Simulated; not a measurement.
# K4Pb2Cd2, PBE with spin-orbit coupling: a self-consistent calculation at fixed positions

Program: an electronic-structure code (development build), plane waves with its own PAW datasets. The cell is strained, with displaced atoms. It was generated, and needn't be a real material.

## Input

Lengths are in Å, energies in eV and positions fractional. Keys for the starting density, mixing and convergence are left out.

```yaml
crystal:
  lattice:
    - [-6.426341, 0.061888, 0.063375]
    - [-0.012535, -4.246019, 5.365895]
    - [-0.09497, 4.447763, 5.524306]
  atoms:
    - { symbol: K, position: [0.751682, 0.320851, 0.979887] }
    - { symbol: K, position: [0.236073, 0.045433, 0.333852] }
    - { symbol: K, position: [0.735493, 0.951118, 0.681281] }
    - { symbol: K, position: [0.243345, 0.670471, 0.974022] }
    - { symbol: Pb, position: [0.744901, 0.787345, 0.230127] }
    - { symbol: Pb, position: [0.267741, 0.242819, 0.759474] }
    - { symbol: Cd, position: [0.990181, 0.496589, 0.524817] }
    - { symbol: Cd, position: [0.504683, 0.498367, 0.497727] }
kpoints:
  mp_grid: { grid: [3, 3, 3], shift: [0.0, 0.5, 0.0] }
magnetization:
  noncollinear: true
  spin_orbit: true
scf:
  occupations: { method: fermi_dirac }
hamiltonian:
  pseudopotentials: { kind: paw_fr }
  xc: pbe
basis:
  ecutwfc: 420
```

## Result

- Free energy: -46557.1226 eV per cell, -5819.6403 eV per atom (its zero depends on the PAW datasets)
- Energy extrapolated to zero smearing: -46557.0888 eV per cell
- Valence electrons: 104
- k-points at the start of the run: 14
- Spin: spinor wavefunctions, with every site's spin moment under 0.01 μB

Electrons near each atom are the smooth valence density's integral over a sphere (radii in Å: K 1.40, Pb 1.40, Cd 1.40). The spheres may overlap, only waves up to 11 Å⁻¹ are summed, and the values aren't ionic charges.

| Atom | Electrons |
|---|---|
| K 1 | 7.84 |
| K 2 | 7.83 |
| K 3 | 7.83 |
| K 4 | 7.83 |
| Pb 5 | 12.11 |
| Pb 6 | 12.19 |
| Cd 7 | 18.71 |
| Cd 8 | 18.76 |

Long-wave Fourier components of the smooth valence density, as its integral over the cell times exp(-iG·r), in electrons:

| h k l | d, Å | Re | Im |
|---|---|---|---|
| 0 0 1 | 6.914 | -26.1 | 5.22 |
| 0 1 0 | 6.672 | -25.4 | -0.93 |
| 1 0 0 | 6.425 | -1.39 | 1.73 |
| 0 1 1 | 5.442 | 41.0 | -4.14 |
| 1 0 1 | 4.771 | 9.99 | 0.77 |
| 1 0 -1 | 4.644 | -8.94 | -1.21 |
| 1 -1 0 | 4.634 | 12.6 | 0.22 |
| 1 1 0 | 4.622 | -13.1 | 1.23 |
| 0 1 -1 | 4.344 | 4.41 | 5.89 |
| 1 1 1 | 4.192 | 1.30 | 0.52 |
| 1 -1 -1 | 4.114 | -4.79 | 6.76 |
| 1 -1 1 | 3.630 | -16.7 | -2.64 |
| 1 1 -1 | 3.568 | 18.2 | 5.17 |
| 0 0 2 | 3.457 | 16.1 | -1.34 |

This state isn't known to be the ground state.
